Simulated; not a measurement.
# C2H5Cl, r2SCANh: a self-consistent calculation at fixed positions

Program: an electronic-structure code (development build), plane waves with its own PAW datasets. The system is an isolated atom, molecule or cluster in a periodic box.

## Input

Lengths are in Å, energies in eV and positions fractional. Keys for the starting density, mixing and convergence are left out.

```yaml
crystal:
  lattice:
    - [13.362978, 0.0, 0.0]
    - [0.0, 12.89481, 0.0]
    - [0.0, 0.0, 12.120099]
  atoms:
    - { symbol: C, position: [0.547892481, 0.552801934, 0.49035894] }
    - { symbol: C, position: [0.499714442, 0.447883734, 0.504360216] }
    - { symbol: H, position: [0.555203619, 0.591493842, 0.568483261] }
    - { symbol: H, position: [0.498370136, 0.601082276, 0.437478642] }
    - { symbol: H, position: [0.615058226, 0.550027148, 0.447489396] }
    - { symbol: H, position: [0.488562565, 0.413144281, 0.424416372] }
    - { symbol: Cl, position: [0.384941774, 0.457688436, 0.575583628] }
    - { symbol: H, position: [0.551842365, 0.398917724, 0.552302916] }
kpoints:
  mp_grid: { grid: [1, 1, 1], shift: [0, 0, 0] }
magnetization:
  spin_polarized: false
scf:
  occupations: { method: cold, width: 0.0167 }
hamiltonian:
  pseudopotentials: { kind: paw }
  xc: r2scanh
basis:
  ecutwfc: 500
```

## Result

- Free energy: -1668.1837 eV per cell, -208.5230 eV per atom (its zero depends on the PAW datasets)
- Valence electrons: 20
- k-points at the start of the run: 1
- Spin: not polarised

Electrons near each atom are the smooth valence density's integral over a sphere (radii in Å: C 1.06, H 0.66, Cl 1.28). The spheres may overlap, only waves up to 11 Å⁻¹ are summed, and the values aren't ionic charges.

| Atom | Electrons |
|---|---|
| C 1 | 4.73 |
| C 2 | 4.55 |
| H 3 | 0.90 |
| H 4 | 0.86 |
| H 5 | 0.95 |
| H 6 | 0.90 |
| Cl 7 | 6.38 |
| H 8 | 0.87 |

Long-wave Fourier components of the smooth valence density, as its integral over the cell times exp(-iG·r), in electrons:

| h k l | d, Å | Re | Im |
|---|---|---|---|
| 1 0 0 | 13.363 | -17.2 | -2.26 |
| 0 1 0 | 12.895 | -18.0 | -1.43 |
| 0 0 1 | 12.120 | -18.2 | 2.61 |
| 1 1 0 | 9.279 | 13.7 | 3.21 |
| 1 -1 0 | 9.279 | 17.2 | 1.10 |
| 1 0 1 | 8.977 | 17.7 | -0.11 |
| 1 0 -1 | 8.977 | 13.7 | 3.52 |
| 0 1 1 | 8.831 | 17.3 | -1.23 |
| 0 1 -1 | 8.831 | 15.4 | 3.60 |
| 1 1 1 | 7.368 | -15.1 | -1.27 |
| 1 1 -1 | 7.368 | -9.95 | -3.78 |
| 1 -1 1 | 7.368 | -16.8 | 1.36 |
| 1 -1 -1 | 7.368 | -14.5 | -2.87 |
| 2 0 0 | 6.681 | 10.6 | 2.27 |

This state isn't known to be the ground state.
